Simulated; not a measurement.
# Pd2O2, r2SCAN: a self-consistent calculation at fixed positions

Program: an electronic-structure code (development build), plane waves with its own PAW datasets. The cell is a known structure type with other elements put in, at an estimated volume. It was generated, and needn't be a real material.

## Input

Lengths are in Å, energies in eV and positions fractional. Keys for the starting density, mixing and convergence are left out.

```yaml
crystal:
  lattice:
    - [4.50691144, 2.25345572, 2.25345572]
    - [2.25345572, 4.50691144, 2.25345572]
    - [2.25345572, 2.25345572, 4.50691144]
  symmetry: { detect: false, time_reversal: true }
  atoms:
    - { symbol: Pd, position: [0.0, 0.0, 0.0], spin: 2.0 }
    - { symbol: Pd, position: [0.5, 0.5, 0.5], spin: 2.0 }
    - { symbol: O, position: [0.25, 0.25, 0.25] }
    - { symbol: O, position: [0.75, 0.75, 0.75] }
kpoints:
  mp_grid: { grid: [7, 7, 7], shift: [0.0, 0.0, 0.0] }
magnetization:
  spin_polarized: true
scf:
  occupations: { method: gaussian, width: 0.023 }
hamiltonian:
  pseudopotentials: { kind: paw }
  xc: r2scan
basis:
  ecutwfc: 500
```

## Result

- Free energy: -15104.1318 eV per cell, -3776.0329 eV per atom (its zero depends on the PAW datasets)
- Energy extrapolated to zero smearing: -15104.1318 eV per cell
- Valence electrons: 48
- k-points at the start of the run: 172
- Spin: collinear
- Total spin moment of the cell: about 0.0 μB

Electrons near each atom are the smooth valence density's integral over a sphere (radii in Å: Pd 1.40, O 0.95). The spheres may overlap, only waves up to 11 Å⁻¹ are summed, and the values aren't ionic charges. The spin moments are the program's own, from other spheres that don't overlap.

| Atom | Electrons | Spin moment, μB |
|---|---|---|
| Pd 1 | 17.11 | 0.98 |
| Pd 2 | 17.11 | -0.98 |
| O 3 | 5.60 | 0.00 |
| O 4 | 5.60 | 0.00 |

Long-wave Fourier components of the smooth valence density, as the integral over the cell of the density times exp(-iG·r), in electrons:

| h k l | d, Å | Re | Im |
|---|---|---|---|
| 0 1 1 | 2.602 | 12.5 | 0.00 |
| 2 2 2 | 2.602 | 12.5 | 0.00 |
| 1 0 1 | 2.602 | 12.5 | 0.00 |
| 1 1 0 | 2.602 | 12.5 | 0.00 |
| 1 1 2 | 2.253 | 24.4 | 0.00 |
| 2 1 1 | 2.253 | 24.4 | 0.00 |
| 1 2 1 | 2.253 | 24.4 | 0.00 |
| 1 0 -1 | 1.593 | 13.9 | 0.00 |
| 3 2 3 | 1.593 | 13.9 | 0.00 |
| 2 3 3 | 1.593 | 13.9 | 0.00 |
| 0 1 -1 | 1.593 | 13.9 | 0.00 |
| 1 -1 0 | 1.593 | 13.9 | 0.00 |
| 3 3 2 | 1.593 | 13.9 | 0.00 |
| 0 0 2 | 1.359 | 3.64 | 0.00 |

This state isn't known to be the ground state.
